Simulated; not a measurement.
# O12Hf2Na4H12, a composed functional: a self-consistent calculation at fixed positions

Program: an electronic-structure code (development build), plane waves with its own PAW datasets. The cell is disordered. It was generated, and needn't be a real material.

## Input

Lengths are in Å, energies in eV and positions fractional. Keys for the starting density, mixing and convergence are left out.

```yaml
crystal:
  lattice:
    - [7.566862, 0.175937, 0.38799]
    - [1.933304, 5.820612, 0.728651]
    - [0.598896, 0.266309, 7.3489]
  atoms:
    - { symbol: O, position: [0.939097, 0.112354, 0.166714] }
    - { symbol: O, position: [0.779041, 0.610013, 0.154892] }
    - { symbol: O, position: [0.92699, 0.943769, 0.461841] }
    - { symbol: O, position: [0.42828, 0.572967, 0.555547] }
    - { symbol: O, position: [0.429982, 0.475126, 0.12801] }
    - { symbol: O, position: [0.658314, 0.462586, 0.42369] }
    - { symbol: O, position: [0.10529, 0.701471, 0.592001] }
    - { symbol: O, position: [0.371128, 0.408028, 0.395625] }
    - { symbol: O, position: [0.841938, 0.633926, 0.900365] }
    - { symbol: O, position: [0.987968, 0.383979, 0.061862] }
    - { symbol: O, position: [0.288926, 0.255051, 0.168691] }
    - { symbol: O, position: [0.172488, 0.579467, 0.096278] }
    - { symbol: Hf, position: [0.016144, 0.422556, 0.416068] }
    - { symbol: Hf, position: [0.623995, 0.029792, 0.287335] }
    - { symbol: Na, position: [0.013996, 0.937365, 0.862773] }
    - { symbol: Na, position: [0.275373, 0.347965, 0.817862] }
    - { symbol: Na, position: [0.521917, 0.809823, 0.757258] }
    - { symbol: Na, position: [0.255784, 0.848853, 0.283552] }
    - { symbol: H, position: [0.186585, 0.125698, 0.644607] }
    - { symbol: H, position: [0.762311, 0.025799, 0.68073] }
    - { symbol: H, position: [0.132712, 0.127635, 0.03734] }
    - { symbol: H, position: [0.558889, 0.7519, 0.1399] }
    - { symbol: H, position: [0.823637, 0.479455, 0.700352] }
    - { symbol: H, position: [0.607504, 0.419887, 0.975022] }
    - { symbol: H, position: [0.707451, 0.674202, 0.496363] }
    - { symbol: H, position: [0.676467, 0.942639, 0.94471] }
    - { symbol: H, position: [0.742031, 0.207526, 0.540608] }
    - { symbol: H, position: [0.977981, 0.332229, 0.786084] }
    - { symbol: H, position: [0.606579, 0.500533, 0.212973] }
    - { symbol: H, position: [0.078348, 0.022304, 0.54481] }
kpoints:
  mp_grid: { grid: [3, 3, 3], shift: [0.5, 0.0, 0.5] }
magnetization:
  spin_polarized: false
scf:
  occupations: { method: fermi_dirac }
  lower_state_search: "off"
hamiltonian:
  pseudopotentials: { kind: paw }
  xc: { exchange: r2scan, correlation: pbesol }
total_charge: 2
basis:
  ecutwfc: 500
```

## Result

- Free energy: -44444.8120 eV per cell, -1481.4937 eV per atom (its zero depends on the PAW datasets)
- Energy extrapolated to zero smearing: -44444.6346 eV per cell
- Valence electrons: 170
- k-points at the start of the run: 14
- Spin: not polarised

Electrons near each atom are the smooth valence density's integral over a sphere (radii in Å: O 0.95, Hf 1.40, Na 1.40, H 0.66). The spheres may overlap, only waves up to 11 Å⁻¹ are summed, and the values aren't ionic charges.

| Atom | Electrons |
|---|---|
| O 1 | 5.37 |
| O 2 | 5.38 |
| O 3 | 5.35 |
| O 4 | 5.27 |
| O 5 | 5.36 |
| O 6 | 5.41 |
| O 7 | 5.35 |
| O 8 | 5.33 |
| O 9 | 5.28 |
| O 10 | 5.30 |
| O 11 | 5.38 |
| O 12 | 5.33 |
| Hf 13 | 23.16 |
| Hf 14 | 23.20 |
| Na 15 | 8.23 |
| Na 16 | 8.21 |
| Na 17 | 8.17 |
| Na 18 | 8.28 |
| H 19 | 0.55 |
| H 20 | 0.49 |
| H 21 | 0.46 |
| H 22 | 0.51 |
| H 23 | 0.49 |
| H 24 | 0.44 |
| H 25 | 0.56 |
| H 26 | 0.48 |
| H 27 | 0.47 |
| H 28 | 0.48 |
| H 29 | 0.44 |
| H 30 | 0.46 |

Long-wave Fourier components of the smooth valence density, as its integral over the cell times exp(-iG·r), in electrons:

| h k l | d, Å | Re | Im |
|---|---|---|---|
| 0 0 1 | 7.239 | -16.5 | -41.5 |
| 1 0 0 | 7.104 | 14.1 | -0.85 |
| 0 1 0 | 5.749 | -16.5 | -3.72 |
| 1 1 0 | 5.411 | -20.9 | 13.1 |
| 1 0 1 | 5.282 | 6.98 | 2.81 |
| 1 0 -1 | 4.883 | -11.2 | -7.10 |
| 0 1 1 | 4.848 | -9.96 | -0.67 |
| 1 1 1 | 4.800 | 8.58 | 8.87 |
| 0 1 -1 | 4.221 | 24.0 | 4.89 |
| 1 1 -1 | 3.981 | -9.14 | -10.2 |
| 1 -1 0 | 3.893 | -7.28 | 24.8 |
| 0 0 2 | 3.620 | -12.2 | 20.8 |
| 2 1 0 | 3.588 | 1.06 | -22.6 |
| 2 0 0 | 3.552 | 19.8 | -11.6 |

This state isn't known to be the ground state.
